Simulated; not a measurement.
# Sb4Ho2, r2SCAN: a self-consistent calculation at fixed positions

Program: an electronic-structure code (development build), plane waves with its own PAW datasets. The cell is strained, with displaced atoms. It was generated, and needn't be a real material.

## Input

Lengths are in Å, energies in eV and positions fractional. Keys for the starting density, mixing and convergence are left out.

```yaml
crystal:
  lattice:
    - [5.060886, 2.949206, -0.052858]
    - [1.677553, -2.932909, -0.004146]
    - [0.066842, 0.027365, -7.925618]
  atoms:
    - { symbol: Sb, position: [0.233016, 0.783291, 0.668532] }
    - { symbol: Sb, position: [0.772819, 0.236561, 0.679435] }
    - { symbol: Sb, position: [0.978973, 0.497185, 0.361225] }
    - { symbol: Sb, position: [0.494022, 0.033877, 0.342345] }
    - { symbol: Ho, position: [0.014276, 0.968822, 0.981258] }
    - { symbol: Ho, position: [0.444726, 0.472732, 0.983468] }
kpoints:
  mp_grid: { grid: [3, 5, 3], shift: [0.5, 0.0, 0.5] }
magnetization:
  spin_polarized: false
scf:
  occupations: { method: gaussian, width: 0.015 }
  lower_state_search: standard
hamiltonian:
  pseudopotentials: { kind: paw }
  xc: r2scan
basis:
  ecutwfc: 500
```

## Result

- Free energy: -48651.7447 eV per cell, -8108.6241 eV per atom (its zero depends on the PAW datasets)
- Energy extrapolated to zero smearing: -48651.7423 eV per cell
- Valence electrons: 102
- k-points at the start of the run: 23
- Spin: not polarised

Electrons near each atom are the smooth valence density's integral over a sphere (radii in Å: Sb 1.40, Ho 1.40). The spheres may overlap, only waves up to 11 Å⁻¹ are summed, and the values aren't ionic charges.

| Atom | Electrons |
|---|---|
| Sb 1 | 13.16 |
| Sb 2 | 13.12 |
| Sb 3 | 13.03 |
| Sb 4 | 13.01 |
| Ho 5 | 19.10 |
| Ho 6 | 19.04 |

Long-wave Fourier components of the smooth valence density, as its integral over the cell times exp(-iG·r), in electrons:

| h k l | d, Å | Re | Im |
|---|---|---|---|
| 0 0 1 | 7.925 | 9.70 | 6.69 |
| 1 0 0 | 5.857 | 4.07 | -6.75 |
| 1 0 1 | 4.751 | -0.13 | -3.50 |
| 1 0 -1 | 4.670 | -2.72 | -11.2 |
| 0 0 2 | 3.962 | 12.3 | 10.0 |
| 0 1 0 | 3.379 | 2.58 | -2.05 |
| 1 0 2 | 3.310 | 1.09 | -7.95 |
| 1 0 -2 | 3.255 | 1.82 | -6.42 |
| 0 1 1 | 3.111 | -1.73 | 3.06 |
| 0 1 -1 | 3.105 | 1.07 | -1.04 |
| 1 -1 0 | 2.937 | -8.01 | -5.31 |
| 2 0 0 | 2.928 | 23.5 | 9.67 |
| 1 1 0 | 2.916 | 25.0 | 6.81 |
| 2 0 1 | 2.763 | 20.9 | -20.6 |

This state isn't known to be the ground state.
